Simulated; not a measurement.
# TmPt3, PBE: a self-consistent calculation at fixed positions

Program: an electronic-structure code (development build), plane waves with its own PAW datasets. The cell matches entry 1523571 of the Crystallography Open Database, at 1.017 times its volume per atom.

## Input

Lengths are in Å, energies in eV and positions fractional. Keys for the starting density, mixing and convergence are left out.

```yaml
crystal:
  lattice:
    - [4.062781, 0.0, 0.0]
    - [0.0, 4.062781, 0.0]
    - [0.0, 0.0, 4.062781]
  atoms:
    - { symbol: Tm, position: [0.0, 0.0, 0.0] }
    - { symbol: Pt, position: [0.0, 0.5, 0.5] }
    - { symbol: Pt, position: [0.5, 0.0, 0.5] }
    - { symbol: Pt, position: [0.5, 0.5, 0.0] }
kpoints:
  mp_grid: { grid: [5, 5, 5], shift: [0.0, 0.0, 0.0] }
magnetization:
  spin_polarized: false
scf:
  occupations: { method: fermi_dirac }
  lower_state_search: "off"
hamiltonian:
  pseudopotentials: { kind: paw }
  xc: pbe
basis:
  ecutwfc: 420
```

## Result

- Free energy: -50483.5469 eV per cell, -12620.8867 eV per atom (its zero depends on the PAW datasets)
- Energy extrapolated to zero smearing: -50483.2783 eV per cell
- Valence electrons: 77
- k-points at the start of the run: 10
- Spin: not polarised

Electrons near each atom are the smooth valence density's integral over a sphere (radii in Å: Tm 1.40, Pt 1.40). The spheres may overlap, only waves up to 11 Å⁻¹ are summed, and the values aren't ionic charges.

| Atom | Electrons |
|---|---|
| Tm 1 | 21.16 |
| Pt 2 | 16.97 |
| Pt 3 | 16.97 |
| Pt 4 | 16.97 |

Long-wave Fourier components of the smooth valence density, as its integral over the cell times exp(-iG·r), in electrons:

| h k l | d, Å | Re | Im |
|---|---|---|---|
| 0 0 1 | 4.063 | 4.75 | 0.00 |
| 0 1 0 | 4.063 | 4.75 | 0.00 |
| 1 0 0 | 4.063 | 4.75 | 0.00 |
| 0 1 1 | 2.873 | 4.91 | 0.00 |
| 0 1 -1 | 2.873 | 4.91 | 0.00 |
| 1 0 1 | 2.873 | 4.91 | 0.00 |
| 1 0 -1 | 2.873 | 4.91 | 0.00 |
| 1 1 0 | 2.873 | 4.91 | 0.00 |
| 1 -1 0 | 2.873 | 4.91 | 0.00 |
| 1 1 1 | 2.346 | 37.7 | 0.00 |
| 1 1 -1 | 2.346 | 37.7 | 0.00 |
| 1 -1 1 | 2.346 | 37.7 | 0.00 |
| 1 -1 -1 | 2.346 | 37.7 | 0.00 |
| 0 0 2 | 2.031 | 31.3 | 0.00 |

This state isn't known to be the ground state.
